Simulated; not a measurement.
# Rh, a composed functional: a self-consistent calculation at fixed positions

Program: an electronic-structure code (development build), plane waves with its own PAW datasets. The system is an isolated atom, molecule or cluster in a periodic box.

## Input

Lengths are in Å, energies in eV and positions fractional. Keys for the starting density, mixing and convergence are left out.

```yaml
crystal:
  lattice:
    - [9.075624, 0.0, 0.0]
    - [0.0, 9.016193, 0.0]
    - [0.0, 0.0, 8.478081]
  atoms:
    - { symbol: Rh, position: [0.740751, 0.369195, 0.732759] }
kpoints:
  mp_grid: { grid: [1, 1, 1], shift: [0.0, 0.0, 0.0] }
magnetization:
  spin_polarized: false
scf:
  occupations: { method: fermi_dirac }
  lower_state_search: "off"
hamiltonian:
  pseudopotentials: { kind: paw }
  xc:
    exchange: { pbe: { weight: 1.0, kappa: 0.925, mu: 0.2273 } }
    correlation: lyp
basis:
  ecutwfc: 420
```

## Result

- Free energy: -6402.8507 eV per cell, -6402.8507 eV per atom (its zero depends on the PAW datasets)
- Energy extrapolated to zero smearing: -6402.6228 eV per cell
- Valence electrons: 17
- k-points at the start of the run: 1
- Spin: not polarised

Electrons near each atom are the smooth valence density's integral over a sphere (radii in Å: Rh 1.40). The spheres may overlap, only waves up to 11 Å⁻¹ are summed, and the values aren't ionic charges.

| Atom | Electrons |
|---|---|
| Rh 1 | 15.72 |

Long-wave Fourier components of the smooth valence density, as its integral over the cell times exp(-iG·r), in electrons:

| h k l | d, Å | Re | Im |
|---|---|---|---|
| 1 0 0 | 9.076 | -0.93 | 16.0 |
| 0 1 0 | 9.016 | -10.9 | -11.7 |
| 0 0 1 | 8.478 | -1.72 | 15.8 |
| 1 1 0 | 6.396 | 11.7 | -9.67 |
| 1 -1 0 | 6.396 | -10.5 | -11.0 |
| 1 0 1 | 6.195 | -14.9 | -2.49 |
| 1 0 -1 | 6.195 | 15.0 | -0.76 |
| 0 1 1 | 6.176 | 12.1 | -9.00 |
| 0 1 -1 | 6.176 | -9.85 | 11.4 |
| 1 1 1 | 5.106 | 7.86 | 11.9 |
| 1 1 -1 | 5.106 | -10.2 | -9.97 |
| 1 -1 1 | 5.106 | 11.3 | -8.71 |
| 1 -1 -1 | 5.106 | -9.19 | 10.9 |
| 2 0 0 | 4.538 | -13.6 | -1.59 |

This state isn't known to be the ground state.
